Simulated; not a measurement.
# O10La3Re2, PBE: a self-consistent calculation at fixed positions

Program: an electronic-structure code (development build), plane waves with its own PAW datasets. The cell is a slab in vacuum. It was generated, and needn't be a real material.

## Input

Lengths are in Å, energies in eV and positions fractional. Keys for the starting density, mixing and convergence are left out.

```yaml
crystal:
  lattice:
    - [7.336618, 0.0, 0.0]
    - [1.891871, -5.374904, 0.0]
    - [0.0, 0.0, 12.508293]
  atoms:
    - { symbol: O, position: [0.555845, 0.733617, 0.06598] }
    - { symbol: O, position: [0.749456, 0.243517, 0.358782] }
    - { symbol: O, position: [0.82124, 0.870692, 0.179043] }
    - { symbol: O, position: [0.465446, 0.078742, 0.233134] }
    - { symbol: La, position: [0.746814, 0.60791, 0.313184] }
    - { symbol: La, position: [0.580787, 0.22481, 0.089746] }
    - { symbol: O, position: [0.05559, 0.81095, 0.379052] }
    - { symbol: O, position: [0.436709, 0.512084, 0.271679] }
    - { symbol: O, position: [0.249009, 0.132076, 0.053695] }
    - { symbol: O, position: [0.899226, 0.390934, 0.146117] }
    - { symbol: La, position: [0.132774, 0.986631, 0.215286] }
    - { symbol: Re, position: [0.869157, 0.632942, 0.053253] }
    - { symbol: Re, position: [0.438219, 0.26444, 0.377385] }
    - { symbol: O, position: [0.116229, 0.625713, 0.063125] }
    - { symbol: O, position: [0.155375, 0.281324, 0.34615] }
kpoints:
  mp_grid: { grid: [3, 4, 1], shift: [0.5, 0.0, 0.0] }
magnetization:
  spin_polarized: false
scf:
  occupations: { method: fermi_dirac }
  lower_state_search: "off"
hamiltonian:
  pseudopotentials: { kind: paw }
  xc: pbe
basis:
  ecutwfc: 420
```

## Result

- Free energy: -46155.4412 eV per cell, -3077.0294 eV per atom (its zero depends on the PAW datasets)
- Energy extrapolated to zero smearing: -46155.1713 eV per cell
- Valence electrons: 123
- k-points at the start of the run: 7
- Spin: not polarised

Electrons near each atom are the smooth valence density's integral over a sphere (radii in Å: O 0.95, La 1.40, Re 1.40). The spheres may overlap, only waves up to 11 Å⁻¹ are summed, and the values aren't ionic charges.

| Atom | Electrons |
|---|---|
| O 1 | 5.44 |
| O 2 | 5.55 |
| O 3 | 5.65 |
| O 4 | 5.60 |
| La 5 | 8.25 |
| La 6 | 8.15 |
| O 7 | 5.36 |
| O 8 | 5.60 |
| O 9 | 5.41 |
| O 10 | 5.80 |
| La 11 | 8.17 |
| Re 12 | 14.32 |
| Re 13 | 13.43 |
| O 14 | 5.61 |
| O 15 | 5.51 |

Long-wave Fourier components of the smooth valence density, as the integral over the cell of the density times exp(-iG·r), in electrons:

| h k l | d, Å | Re | Im |
|---|---|---|---|
| 0 0 1 | 12.508 | 21.2 | -81.6 |
| 1 0 0 | 6.920 | -1.07 | 7.14 |
| 0 0 2 | 6.254 | -6.31 | -4.99 |
| 1 0 1 | 6.055 | 12.5 | 11.4 |
| 1 0 -1 | 6.055 | 4.48 | 5.54 |
| 0 1 0 | 5.375 | -6.55 | -7.14 |
| 1 1 0 | 5.154 | -16.6 | 8.90 |
| 0 1 1 | 4.938 | -11.6 | 16.7 |
| 0 1 -1 | 4.938 | 5.24 | 14.6 |
| 1 1 1 | 4.766 | -10.2 | -1.72 |
| 1 1 -1 | 4.766 | -20.4 | -13.6 |
| 1 0 2 | 4.640 | 14.0 | -7.65 |
| 1 0 -2 | 4.640 | -3.54 | 10.5 |
| 0 0 3 | 4.169 | 24.1 | -28.5 |

This state isn't known to be the ground state.
